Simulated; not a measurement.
# Au2Si2Lu, PBE: a self-consistent calculation at fixed positions

Program: an electronic-structure code (development build), plane waves with its own PAW datasets. The cell is a known structure type with other elements put in, at an estimated volume. It was generated, and needn't be a real material.

## Input

Lengths are in Å, energies in eV and positions fractional. Keys for the starting density, mixing and convergence are left out.

```yaml
crystal:
  lattice:
    - [0.0, 4.172671, 0.0]
    - [4.172671, 0.0, 0.0]
    - [2.086335, 2.086335, -5.025778]
  atoms:
    - { symbol: Au, position: [0.75, 0.25, 0.5] }
    - { symbol: Au, position: [0.25, 0.75, 0.5] }
    - { symbol: Si, position: [0.375, 0.375, 0.25] }
    - { symbol: Si, position: [0.625, 0.625, 0.75] }
    - { symbol: Lu, position: [0.0, 0.0, 0.0] }
kpoints:
  mp_grid: { grid: [5, 5, 4], shift: [0.5, 0.5, 0.0] }
magnetization:
  spin_polarized: false
scf:
  occupations: { method: fermi_dirac }
  lower_state_search: "off"
hamiltonian:
  pseudopotentials: { kind: paw }
  xc: pbe
basis:
  ecutwfc: 420
```

## Result

- Free energy: -42304.3836 eV per cell, -8460.8767 eV per atom (its zero depends on the PAW datasets)
- Energy extrapolated to zero smearing: -42304.3527 eV per cell
- Valence electrons: 71
- k-points at the start of the run: 33
- Spin: not polarised

Electrons near each atom are the smooth valence density's integral over a sphere (radii in Å: Au 1.40, Si 1.40, Lu 1.40). The spheres may overlap, only waves up to 11 Å⁻¹ are summed, and the values aren't ionic charges.

| Atom | Electrons |
|---|---|
| Au 1 | 18.25 |
| Au 2 | 18.25 |
| Si 3 | 3.80 |
| Si 4 | 3.80 |
| Lu 5 | 22.77 |

Long-wave Fourier components of the smooth valence density, as its integral over the cell times exp(-iG·r), in electrons:

| h k l | d, Å | Re | Im |
|---|---|---|---|
| 0 0 1 | 5.026 | -10.2 | 0.00 |
| 0 1 0 | 3.854 | 16.8 | 0.00 |
| 0 1 1 | 3.854 | 16.8 | 0.00 |
| 1 0 0 | 3.854 | 16.8 | 0.00 |
| 1 0 1 | 3.854 | 16.8 | 0.00 |
| 1 1 1 | 2.950 | -4.10 | 0.00 |
| 1 -1 0 | 2.950 | -4.11 | 0.00 |
| 0 1 2 | 2.612 | 16.6 | 0.00 |
| 0 1 -1 | 2.612 | 16.6 | 0.00 |
| 1 0 2 | 2.612 | 16.6 | 0.00 |
| 1 0 -1 | 2.612 | 16.6 | 0.00 |
| 1 1 0 | 2.544 | 35.1 | 0.00 |
| 1 1 2 | 2.544 | 35.1 | 0.00 |
| 1 -1 1 | 2.544 | 35.1 | 0.00 |

This state isn't known to be the ground state.
